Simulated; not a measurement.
# Th4Ge4, r2SCAN: a self-consistent calculation at fixed positions

Program: an electronic-structure code (development build), plane waves with its own PAW datasets. The cell is strained, with displaced atoms. It was generated, and needn't be a real material.

## Input

Lengths are in Å, energies in eV and positions fractional. Keys for the starting density, mixing and convergence are left out.

```yaml
crystal:
  lattice:
    - [-6.202667, 0.088006, 0.012793]
    - [-0.012793, -0.126322, 6.213121]
    - [3.006932, 6.078818, 2.973842]
  atoms:
    - { symbol: Th, position: [0.700517, 0.267859, 0.486708] }
    - { symbol: Th, position: [0.273906, 0.769329, 0.513093] }
    - { symbol: Th, position: [0.042748, 0.504545, 0.018449] }
    - { symbol: Th, position: [0.577755, 0.948248, 0.989375] }
    - { symbol: Ge, position: [0.967588, 0.020151, 0.930234] }
    - { symbol: Ge, position: [0.520176, 0.478369, 0.039942] }
    - { symbol: Ge, position: [0.765059, 0.797981, 0.48633] }
    - { symbol: Ge, position: [0.221236, 0.253771, 0.457838] }
kpoints:
  mp_grid: { grid: [3, 3, 3], shift: [0.0, 0.5, 0.0] }
magnetization:
  spin_polarized: false
scf:
  occupations: { method: gaussian, width: 0.0352 }
  lower_state_search: "off"
hamiltonian:
  pseudopotentials: { kind: paw }
  xc: r2scan
basis:
  ecutwfc: 500
```

## Result

- Free energy: -70193.8994 eV per cell, -8774.2374 eV per atom (its zero depends on the PAW datasets)
- Energy extrapolated to zero smearing: -70193.8994 eV per cell
- Valence electrons: 104
- k-points at the start of the run: 14
- Spin: not polarised

Electrons near each atom are the smooth valence density's integral over a sphere (radii in Å: Th 1.40, Ge 1.40). The spheres may overlap, only waves up to 11 Å⁻¹ are summed, and the values aren't ionic charges.

| Atom | Electrons |
|---|---|
| Th 1 | 8.53 |
| Th 2 | 8.39 |
| Th 3 | 8.45 |
| Th 4 | 8.52 |
| Ge 5 | 13.25 |
| Ge 6 | 13.22 |
| Ge 7 | 13.05 |
| Ge 8 | 13.21 |

Long-wave Fourier components of the smooth valence density, as its integral over the cell times exp(-iG·r), in electrons:

| h k l | d, Å | Re | Im |
|---|---|---|---|
| 0 0 1 | 6.180 | -1.12 | -2.68 |
| 0 1 0 | 5.642 | 3.12 | -0.96 |
| 1 0 0 | 5.607 | 0.13 | 5.75 |
| 1 0 -1 | 5.480 | 2.13 | -1.08 |
| 0 1 1 | 5.460 | -8.16 | 9.74 |
| 1 1 0 | 4.399 | 1.00 | 6.33 |
| 1 -1 -1 | 4.377 | 2.18 | 6.58 |
| 1 -1 0 | 3.657 | 23.2 | 8.30 |
| 1 1 -1 | 3.598 | 20.4 | -4.71 |
| 1 1 1 | 3.569 | 20.3 | 6.80 |
| 0 1 -1 | 3.500 | -1.22 | -8.58 |
| 1 -1 -2 | 3.492 | 22.6 | -3.91 |
| 1 0 1 | 3.478 | -2.98 | 9.66 |
| 1 0 -2 | 3.387 | -2.15 | -7.49 |

This state isn't known to be the ground state.
